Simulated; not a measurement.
# EuCl2, r2SCAN: a self-consistent calculation at fixed positions

Program: an electronic-structure code (development build), plane waves with its own PAW datasets. The cell is a known structure type with other elements put in, at an estimated volume. It was generated, and needn't be a real material.

## Input

Lengths are in Å, energies in eV and positions fractional. Keys for the starting density, mixing and convergence are left out.

```yaml
crystal:
  lattice:
    - [0.0, 3.4201884, 3.4201884]
    - [3.4201884, 0.0, 3.4201884]
    - [3.4201884, 3.4201884, 0.0]
  atoms:
    - { symbol: Eu, position: [0.0, 0.0, 0.0], spin: 7.0 }
    - { symbol: Cl, position: [0.25, 0.25, 0.25] }
    - { symbol: Cl, position: [0.75, 0.75, 0.75] }
kpoints:
  mp_grid: { grid: [5, 5, 5], shift: [0.0, 0.0, 0.0] }
magnetization:
  spin_polarized: true
scf:
  occupations: { method: gaussian, width: 0.0341 }
hamiltonian:
  pseudopotentials: { kind: paw }
  xc: r2scan
basis:
  ecutwfc: 500
```

## Result

- Free energy: -10955.4749 eV per cell, -3651.8250 eV per atom (its zero depends on the PAW datasets)
- Energy extrapolated to zero smearing: -10955.4749 eV per cell
- Valence electrons: 31
- k-points at the start of the run: 10
- Spin: collinear
- Total spin moment of the cell: about 7.0 μB

Electrons near each atom are the smooth valence density's integral over a sphere (radii in Å: Eu 1.40, Cl 1.28). The spheres may overlap, only waves up to 11 Å⁻¹ are summed, and the values aren't ionic charges. The spin moments are the program's own, from other spheres that don't overlap.

| Atom | Electrons | Spin moment, μB |
|---|---|---|
| Eu 1 | 14.80 | 6.89 |
| Cl 2 | 6.30 | -0.02 |
| Cl 3 | 6.30 | -0.02 |

Long-wave Fourier components of the smooth valence density, as the integral over the cell of the density times exp(-iG·r), in electrons:

| h k l | d, Å | Re | Im |
|---|---|---|---|
| 0 0 1 | 3.949 | 11.9 | 0.00 |
| 0 1 0 | 3.949 | 11.9 | 0.00 |
| 1 0 0 | 3.949 | 11.9 | 0.00 |
| 1 1 1 | 3.949 | 11.9 | 0.00 |
| 0 1 1 | 3.420 | 2.46 | 0.00 |
| 1 0 1 | 3.420 | 2.46 | 0.00 |
| 1 1 0 | 3.420 | 2.46 | 0.00 |
| 1 -1 0 | 2.418 | 12.7 | 0.00 |
| 0 1 -1 | 2.418 | 12.7 | 0.00 |
| 1 0 -1 | 2.418 | 12.7 | 0.00 |
| 1 1 2 | 2.418 | 12.7 | 0.00 |
| 1 2 1 | 2.418 | 12.7 | 0.00 |
| 2 1 1 | 2.418 | 12.7 | 0.00 |
| 1 -1 1 | 2.062 | 6.40 | 0.00 |

This state isn't known to be the ground state.
